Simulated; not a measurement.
# Se4Nd2Rb2, r2SCAN: a self-consistent calculation at fixed positions

Program: an electronic-structure code (development build), plane waves with its own PAW datasets. The cell matches entry 4318772 of the Crystallography Open Database, at 1.003 times its volume per atom.

## Input

Lengths are in Å, energies in eV and positions fractional. Keys for the starting density, mixing and convergence are left out.

```yaml
crystal:
  lattice:
    - [2.16374179, 1.24923543, 7.89800038]
    - [-4.32748358, 2.49847086, 15.79600076]
    - [0.0, -2.49847086, 7.89800038]
  atoms:
    - { symbol: Se, position: [0.23382, 0.11691, 0.23382] }
    - { symbol: Se, position: [0.23382, 0.61691, 0.23382] }
    - { symbol: Se, position: [0.76618, 0.38309, 0.76618] }
    - { symbol: Se, position: [0.76618, 0.88309, 0.76618] }
    - { symbol: Nd, position: [0.5, 0.25, 0.5] }
    - { symbol: Nd, position: [0.5, 0.75, 0.5] }
    - { symbol: Rb, position: [0.0, 0.0, 0.0] }
    - { symbol: Rb, position: [0.0, 0.5, 0.0] }
kpoints:
  mp_grid: { grid: [5, 3, 5], shift: [0.5, 0.0, 0.5] }
magnetization:
  spin_polarized: true
scf:
  occupations: { method: fermi_dirac }
hamiltonian:
  pseudopotentials: { kind: paw }
  xc: r2scan
basis:
  ecutwfc: 500
```

## Result

- Free energy: -43175.3806 eV per cell, -5396.9226 eV per atom (its zero depends on the PAW datasets)
- Energy extrapolated to zero smearing: -43175.3802 eV per cell
- Valence electrons: 110
- k-points at the start of the run: 38 (the crystal's symmetry wasn't imposed)
- Spin: collinear
- Total spin moment of the cell: about 6.0 μB

Electrons near each atom are the smooth valence density's integral over a sphere (radii in Å: Se 1.40, Nd 1.40, Rb 1.40). The spheres may overlap, only waves up to 11 Å⁻¹ are summed, and the values aren't ionic charges. The spin moments are the program's own, from other spheres that don't overlap.

| Atom | Electrons | Spin moment, μB |
|---|---|---|
| Se 1 | 15.12 | -0.05 |
| Se 2 | 15.12 | -0.05 |
| Se 3 | 15.12 | -0.05 |
| Se 4 | 15.12 | -0.05 |
| Nd 5 | 11.39 | 3.07 |
| Nd 6 | 11.39 | 3.07 |
| Rb 7 | 7.46 | 0.00 |
| Rb 8 | 7.46 | 0.00 |

Long-wave Fourier components of the smooth valence density, as its integral over the cell times exp(-iG·r), in electrons:

| h k l | d, Å | Re | Im |
|---|---|---|---|
| 1 2 1 | 7.898 | -27.0 | 0.00 |
| 2 4 2 | 3.949 | -13.7 | 0.00 |
| 0 2 0 | 3.702 | -0.66 | 0.00 |
| 1 0 0 | 3.702 | -0.66 | 0.00 |
| 0 0 1 | 3.702 | -0.66 | 0.00 |
| 0 2 1 | 3.573 | -21.8 | 0.00 |
| 1 0 1 | 3.573 | -21.8 | 0.00 |
| 1 2 0 | 3.573 | -21.8 | 0.00 |
| 1 4 1 | 3.167 | 64.6 | 0.00 |
| 2 2 1 | 3.167 | 64.6 | 0.00 |
| 1 2 2 | 3.167 | 64.6 | 0.00 |
| 1 4 2 | 2.939 | 16.4 | 0.00 |
| 2 2 2 | 2.939 | 16.4 | 0.00 |
| 2 4 1 | 2.939 | 16.4 | 0.00 |

This state isn't known to be the ground state. An open f shell has many self-consistent states, and a run often ends in a higher one.
